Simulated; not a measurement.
# GaMn3C, RPBE with spin-orbit coupling: a self-consistent calculation at fixed positions

Program: an electronic-structure code (development build), plane waves with its own PAW datasets. The cell is strained, with displaced atoms. It was generated, and needn't be a real material.

## Input

Lengths are in Å, energies in eV and positions fractional. Keys for the starting density, mixing and convergence are left out.

```yaml
crystal:
  lattice:
    - [3.61688, -0.021958, 0.025083]
    - [-0.021958, 3.831731, -0.035858]
    - [0.025083, -0.035858, 3.772742]
  atoms:
    - { symbol: Ga, position: [0.910113, 0.942862, 0.961754] }
    - { symbol: Mn, position: [0.030674, 0.45139, 0.513518] }
    - { symbol: Mn, position: [0.471199, 0.964059, 0.497177] }
    - { symbol: Mn, position: [0.475429, 0.48616, 0.052321] }
    - { symbol: C, position: [0.474448, 0.49329, 0.561381] }
kpoints:
  mp_grid: { grid: [5, 5, 5], shift: [0.5, 0.5, 0.5] }
magnetization:
  noncollinear: true
  spin_orbit: true
scf:
  occupations: { method: fermi_dirac }
hamiltonian:
  pseudopotentials: { kind: paw_fr }
  xc: rpbe
basis:
  ecutwfc: 420
```

## Result

- Free energy: -15750.2681 eV per cell, -3150.0536 eV per atom (its zero depends on the PAW datasets)
- Energy extrapolated to zero smearing: -15750.1501 eV per cell
- Valence electrons: 62
- k-points at the start of the run: 63
- Spin: spinor wavefunctions, with every site's spin moment under 0.01 μB

Electrons near each atom are the smooth valence density's integral over a sphere (radii in Å: Ga 1.40, Mn 1.40, C 1.06). The spheres may overlap, only waves up to 11 Å⁻¹ are summed, and the values aren't ionic charges.

| Atom | Electrons |
|---|---|
| Ga 1 | 12.47 |
| Mn 2 | 15.86 |
| Mn 3 | 15.47 |
| Mn 4 | 15.56 |
| C 5 | 4.76 |

Long-wave Fourier components of the smooth valence density, as its integral over the cell times exp(-iG·r), in electrons:

| h k l | d, Å | Re | Im |
|---|---|---|---|
| 0 1 0 | 3.831 | -4.90 | 1.55 |
| 0 0 1 | 3.772 | -5.16 | 0.45 |
| 1 0 0 | 3.616 | -5.77 | -1.22 |
| 0 1 -1 | 2.713 | 0.97 | -0.37 |
| 0 1 1 | 2.663 | -0.36 | 6.19 |
| 1 -1 0 | 2.645 | 1.89 | 7.74 |
| 1 0 1 | 2.628 | -1.40 | 11.9 |
| 1 1 0 | 2.615 | -1.94 | 4.58 |
| 1 0 -1 | 2.593 | 1.17 | 1.92 |
| 1 -1 1 | 2.189 | 28.0 | -3.27 |
| 1 1 -1 | 2.152 | 26.4 | 12.7 |
| 1 1 1 | 2.146 | 24.6 | 9.74 |
| 1 -1 -1 | 2.143 | 28.6 | -1.63 |
| 0 2 0 | 1.915 | 25.5 | 12.9 |

A later search on this cell and these settings reached a state 44 meV per atom lower, so the state above isn't the ground state.
